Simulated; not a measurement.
# WC, ωPBEh: a self-consistent calculation at fixed positions

Program: an electronic-structure code (development build), plane waves with its own PAW datasets. The cell matches entry 2102283 of the Crystallography Open Database, at 0.968 times its volume per atom.

## Input

Lengths are in Å, energies in eV and positions fractional. Keys for the starting density, mixing and convergence are left out.

```yaml
crystal:
  lattice:
    - [2.86941387, 0.0, 0.0]
    - [-1.43470693, 2.48498186, 0.0]
    - [0.0, 0.0, 2.8009508]
  atoms:
    - { symbol: W, position: [0.0, 0.0, 0.0], spin: 1.0 }
    - { symbol: C, position: [0.66667, 0.33333, 0.5] }
kpoints:
  mp_grid: { grid: [4, 4, 4], shift: [0, 0, 0] }
magnetization:
  spin_polarized: true
scf:
  occupations: { method: fermi_dirac }
hamiltonian:
  pseudopotentials: { kind: paw }
  xc: wpbeh
basis:
  ecutwfc: 420
```

## Result

The hybrid ran on the mesh above. Its free energy and density were then corrected to a 7×7×6 mesh, by adding the change that a PBE run showed between the two meshes.

- Free energy: -10627.1127 eV per cell, -5313.5564 eV per atom (its zero depends on the PAW datasets)
- Valence electrons: 18
- k-points at the start of the run: 12
- Spin: collinear, with every site's spin moment under 0.01 μB

Electrons near each atom are the smooth valence density's integral over a sphere (radii in Å: W 1.40, C 1.06). The spheres may overlap, only waves up to 11 Å⁻¹ are summed, and the values aren't ionic charges.

| Atom | Electrons |
|---|---|
| W 1 | 13.12 |
| C 2 | 4.20 |

Long-wave Fourier components of the smooth valence density, as its integral over the cell times exp(-iG·r), in electrons:

| h k l | d, Å | Re | Im |
|---|---|---|---|
| 0 0 1 | 2.801 | 4.51 | 0.00 |
| 0 1 0 | 2.485 | 4.72 | -1.59 |
| 1 0 0 | 2.485 | 4.72 | 1.59 |
| 1 -1 0 | 2.485 | 4.72 | -1.59 |
| 0 1 1 | 1.859 | 3.77 | 0.90 |
| 0 1 -1 | 1.859 | 3.77 | 0.90 |
| 1 0 1 | 1.859 | 3.77 | -0.90 |
| 1 0 -1 | 1.859 | 3.77 | -0.90 |
| 1 -1 1 | 1.859 | 3.77 | 0.90 |
| 1 -1 -1 | 1.859 | 3.77 | 0.90 |
| 1 -2 0 | 1.435 | 1.94 | 0.00 |
| 1 1 0 | 1.435 | 1.94 | 0.00 |
| 2 -1 0 | 1.435 | 1.94 | 0.00 |
| 0 0 2 | 1.401 | 1.75 | 0.00 |

This state isn't known to be the ground state.
